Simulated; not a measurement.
# NZr, a composed functional: a self-consistent calculation at fixed positions

Program: an electronic-structure code (development build), plane waves with its own PAW datasets. The cell matches entry 1011361 of the Crystallography Open Database, at 0.989 times its volume per atom.

## Input

Lengths are in Å, energies in eV and positions fractional. Keys for the starting density, mixing and convergence are left out.

```yaml
crystal:
  lattice:
    - [0.0, 2.306612, 2.306612]
    - [2.306612, 0.0, 2.306612]
    - [2.306612, 2.306612, 0.0]
  atoms:
    - { symbol: "N", position: [0.0, 0.0, 0.0] }
    - { symbol: Zr, position: [0.5, 0.5, 0.5] }
kpoints:
  mp_grid: { grid: [7, 7, 7], shift: [0.0, 0.0, 0.0] }
magnetization:
  spin_polarized: false
scf:
  occupations: { method: gaussian, width: 0.077 }
  lower_state_search: "off"
hamiltonian:
  pseudopotentials: { kind: paw }
  xc: { exchange: r2scan, correlation: pbe }
basis:
  ecutwfc: 500
```

## Result

- Free energy: -4583.4052 eV per cell, -2291.7026 eV per atom (its zero depends on the PAW datasets)
- Energy extrapolated to zero smearing: -4583.4042 eV per cell
- Valence electrons: 17
- k-points at the start of the run: 20
- Spin: not polarised

Electrons near each atom are the smooth valence density's integral over a sphere (radii in Å: N 1.02, Zr 1.40). The spheres may overlap, only waves up to 11 Å⁻¹ are summed, and the values aren't ionic charges.

| Atom | Electrons |
|---|---|
| N 1 | 5.01 |
| Zr 2 | 10.25 |

Long-wave Fourier components of the smooth valence density, as its integral over the cell times exp(-iG·r), in electrons:

| h k l | d, Å | Re | Im |
|---|---|---|---|
| 0 0 1 | 2.663 | -1.96 | 0.00 |
| 0 1 0 | 2.663 | -1.96 | 0.00 |
| 1 0 0 | 2.663 | -1.96 | 0.00 |
| 1 1 1 | 2.663 | -1.96 | 0.00 |
| 0 1 1 | 2.307 | 6.74 | 0.00 |
| 1 0 1 | 2.307 | 6.74 | 0.00 |
| 1 1 0 | 2.307 | 6.74 | 0.00 |
| 1 2 1 | 1.631 | 3.16 | 0.00 |
| 2 1 1 | 1.631 | 3.16 | 0.00 |
| 0 1 -1 | 1.631 | 3.16 | 0.00 |
| 1 0 -1 | 1.631 | 3.16 | 0.00 |
| 1 1 2 | 1.631 | 3.16 | 0.00 |
| 1 -1 0 | 1.631 | 3.16 | 0.00 |
| 0 1 2 | 1.391 | -0.26 | 0.00 |

This state isn't known to be the ground state.
